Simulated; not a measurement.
# Cl2V, r2SCAN0: a self-consistent calculation at fixed positions

Program: an electronic-structure code (development build), plane waves with its own PAW datasets. The cell is a known structure type with other elements put in, at an estimated volume. It was generated, and needn't be a real material.

## Input

Lengths are in Å, energies in eV and positions fractional. Keys for the starting density, mixing and convergence are left out.

```yaml
crystal:
  lattice:
    - [0.0, 3.34748014, 0.0]
    - [3.47427899, -1.67374007, 0.0]
    - [0.02613035, 1.67374007, -5.82565022]
  atoms:
    - { symbol: Cl, position: [0.5, 0.75, 0.75], spin: 0.0 }
    - { symbol: Cl, position: [0.5, 0.25, 0.25], spin: 0.0 }
    - { symbol: V, position: [0.0, 0.0, 0.0], spin: 2.0 }
kpoints:
  mp_grid: { grid: [6, 5, 3], shift: [0, 0, 0] }
magnetization:
  spin_polarized: true
scf:
  occupations: { method: fermi_dirac }
hamiltonian:
  pseudopotentials: { kind: paw }
  xc: r2scan0
basis:
  ecutwfc: 500
```

## Result

- Free energy: -5087.5586 eV per cell, -1695.8529 eV per atom (its zero depends on the PAW datasets)
- Energy extrapolated to zero smearing: -5087.5586 eV per cell
- Valence electrons: 27
- k-points at the start of the run: 46
- Spin: collinear
- Total spin moment of the cell: about 3.0 μB

Electrons near each atom are the smooth valence density's integral over a sphere (radii in Å: Cl 1.28, V 1.40). The spheres may overlap, only waves up to 11 Å⁻¹ are summed, and the values aren't ionic charges. The spin moments are the program's own, from other spheres that don't overlap.

| Atom | Electrons | Spin moment, μB |
|---|---|---|
| Cl 1 | 6.32 | 0.01 |
| Cl 2 | 6.32 | 0.01 |
| V 3 | 11.99 | 2.47 |

Long-wave Fourier components of the smooth valence density, as the integral over the cell of the density times exp(-iG·r), in electrons:

| h k l | d, Å | Re | Im |
|---|---|---|---|
| 0 0 1 | 5.826 | 11.2 | 0.00 |
| 0 1 0 | 3.474 | 9.20 | 0.00 |
| 0 1 1 | 2.990 | 1.30 | 0.00 |
| 0 1 -1 | 2.978 | 15.4 | 0.00 |
| 1 0 1 | 2.921 | 8.09 | 0.00 |
| 1 -1 0 | 2.921 | 8.09 | 0.00 |
| 1 0 0 | 2.918 | 1.41 | 0.00 |
| 1 -1 1 | 2.918 | 1.41 | 0.00 |
| 0 0 2 | 2.913 | 1.49 | 0.00 |
| 1 0 2 | 2.384 | 11.5 | 0.00 |
| 1 -1 -1 | 2.384 | 11.5 | 0.00 |
| 1 0 -1 | 2.380 | 6.92 | 0.00 |
| 1 -1 2 | 2.380 | 6.92 | 0.00 |
| 0 1 2 | 2.237 | 6.36 | 0.00 |

This state isn't known to be the ground state.
